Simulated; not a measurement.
# Gd4Si4, a composed functional: a self-consistent calculation at fixed positions

Program: an electronic-structure code (development build), plane waves with its own PAW datasets. The cell matches entry 9007791 of the Crystallography Open Database, at 0.963 times its volume per atom.

## Input

Lengths are in Å, energies in eV and positions fractional. Keys for the starting density, mixing and convergence are left out.

```yaml
crystal:
  lattice:
    - [7.8745527, 0.0, 0.0]
    - [0.0, 3.81036301, 0.0]
    - [0.0, 0.0, 5.68196434]
  atoms:
    - { symbol: Gd, position: [0.1791, 0.25, 0.3857] }
    - { symbol: Gd, position: [0.3209, 0.75, 0.8857] }
    - { symbol: Gd, position: [0.6791, 0.25, 0.1143] }
    - { symbol: Gd, position: [0.8209, 0.75, 0.6143] }
    - { symbol: Si, position: [0.5371, 0.25, 0.6269] }
    - { symbol: Si, position: [0.9629, 0.75, 0.1269] }
    - { symbol: Si, position: [0.0371, 0.25, 0.8731] }
    - { symbol: Si, position: [0.4629, 0.75, 0.3731] }
kpoints:
  mp_grid: { grid: [3, 5, 3], shift: [0.5, 0.0, 0.0] }
magnetization:
  spin_polarized: false
scf:
  occupations: { method: fermi_dirac }
  lower_state_search: "off"
hamiltonian:
  pseudopotentials: { kind: paw }
  xc: { exchange: { slater: 0.46, rpbe: 0.54 }, correlation: lda }
basis:
  ecutwfc: 420
```

## Result

- Free energy: -39642.5352 eV per cell, -4955.3169 eV per atom (its zero depends on the PAW datasets)
- Energy extrapolated to zero smearing: -39640.9261 eV per cell
- Valence electrons: 88
- k-points at the start of the run: 12
- Spin: not polarised

Electrons near each atom are the smooth valence density's integral over a sphere (radii in Å: Gd 1.40, Si 1.40). The spheres may overlap, only waves up to 11 Å⁻¹ are summed, and the values aren't ionic charges.

| Atom | Electrons |
|---|---|
| Gd 1 | 15.96 |
| Gd 2 | 15.96 |
| Gd 3 | 15.96 |
| Gd 4 | 15.96 |
| Si 5 | 3.53 |
| Si 6 | 3.53 |
| Si 7 | 3.53 |
| Si 8 | 3.53 |

Long-wave Fourier components of the smooth valence density, as its integral over the cell times exp(-iG·r), in electrons:

| h k l | d, Å | Re | Im |
|---|---|---|---|
| 1 0 1 | 4.608 | -11.5 | 0.00 |
| 1 0 -1 | 4.608 | -11.5 | 0.00 |
| 2 0 0 | 3.937 | -25.2 | 0.00 |
| 2 0 1 | 3.236 | -21.3 | 0.00 |
| 2 0 -1 | 3.236 | 21.3 | 0.00 |
| 0 1 1 | 3.165 | -25.1 | 0.00 |
| 0 1 -1 | 3.165 | 25.1 | 0.00 |
| 1 1 1 | 2.936 | 27.4 | 0.00 |
| 1 1 -1 | 2.936 | 27.4 | 0.00 |
| 1 -1 1 | 2.936 | -27.4 | 0.00 |
| 1 -1 -1 | 2.936 | -27.4 | 0.00 |
| 0 0 2 | 2.841 | 5.04 | 0.00 |
| 2 1 0 | 2.738 | -31.7 | 0.00 |
| 2 -1 0 | 2.738 | 31.7 | 0.00 |

This state isn't known to be the ground state.
